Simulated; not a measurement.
# Ir4Se8, a composed functional: a self-consistent calculation at fixed positions

Program: an electronic-structure code (development build), plane waves with its own PAW datasets. The cell is a known structure type with other elements put in, at an estimated volume. It was generated, and needn't be a real material.

## Input

Lengths are in Å, energies in eV and positions fractional. Keys for the starting density, mixing and convergence are left out.

```yaml
crystal:
  lattice:
    - [5.913192, 0.0, 0.0]
    - [0.0, 5.913192, 0.0]
    - [0.0, 0.0, 5.913192]
  atoms:
    - { symbol: Ir, position: [0.0, 0.0, 0.0] }
    - { symbol: Ir, position: [0.5, 0.0, 0.5] }
    - { symbol: Ir, position: [0.5, 0.5, 0.0] }
    - { symbol: Ir, position: [0.0, 0.5, 0.5] }
    - { symbol: Se, position: [0.38, 0.38, 0.38] }
    - { symbol: Se, position: [0.12, 0.62, 0.88] }
    - { symbol: Se, position: [0.88, 0.12, 0.62] }
    - { symbol: Se, position: [0.62, 0.88, 0.12] }
    - { symbol: Se, position: [0.62, 0.62, 0.62] }
    - { symbol: Se, position: [0.88, 0.38, 0.12] }
    - { symbol: Se, position: [0.12, 0.88, 0.38] }
    - { symbol: Se, position: [0.38, 0.12, 0.88] }
kpoints:
  mp_grid: { grid: [3, 3, 3], shift: [0.5, 0.5, 0.5] }
magnetization:
  spin_polarized: false
scf:
  occupations: { method: gaussian, width: 0.0152 }
  lower_state_search: "off"
hamiltonian:
  pseudopotentials: { kind: paw }
  xc: { exchange: { slater: 0.31, rpbe: 0.69 }, correlation: lyp }
basis:
  ecutwfc: 420
```

## Result

- Free energy: -90751.1195 eV per cell, -7562.5933 eV per atom (its zero depends on the PAW datasets)
- Energy extrapolated to zero smearing: -90751.1185 eV per cell
- Valence electrons: 196
- k-points at the start of the run: 4
- Spin: not polarised

Electrons near each atom are the smooth valence density's integral over a sphere (radii in Å: Ir 1.40, Se 1.40). The spheres may overlap, only waves up to 11 Å⁻¹ are summed, and the values aren't ionic charges.

| Atom | Electrons |
|---|---|
| Ir 1 | 16.32 |
| Ir 2 | 16.32 |
| Ir 3 | 16.32 |
| Ir 4 | 16.32 |
| Se 5 | 15.34 |
| Se 6 | 15.34 |
| Se 7 | 15.34 |
| Se 8 | 15.34 |
| Se 9 | 15.34 |
| Se 10 | 15.34 |
| Se 11 | 15.34 |
| Se 12 | 15.34 |

Long-wave Fourier components of the smooth valence density, as its integral over the cell times exp(-iG·r), in electrons:

| h k l | d, Å | Re | Im |
|---|---|---|---|
| 1 1 1 | 3.414 | 8.48 | 0.00 |
| 1 1 -1 | 3.414 | 8.48 | 0.00 |
| 1 -1 1 | 3.414 | 8.48 | 0.00 |
| 1 -1 -1 | 3.414 | 8.48 | 0.00 |
| 0 0 2 | 2.957 | 44.7 | 0.00 |
| 0 2 0 | 2.957 | 44.7 | 0.00 |
| 2 0 0 | 2.957 | 44.7 | 0.00 |
| 0 2 1 | 2.644 | 54.3 | 0.00 |
| 0 2 -1 | 2.644 | -54.3 | 0.00 |
| 1 0 2 | 2.644 | 54.3 | 0.00 |
| 1 0 -2 | 2.644 | -54.3 | 0.00 |
| 2 1 0 | 2.644 | 54.3 | 0.00 |
| 2 -1 0 | 2.644 | -54.3 | 0.00 |
| 1 2 1 | 2.414 | -36.9 | 0.00 |

This state isn't known to be the ground state.
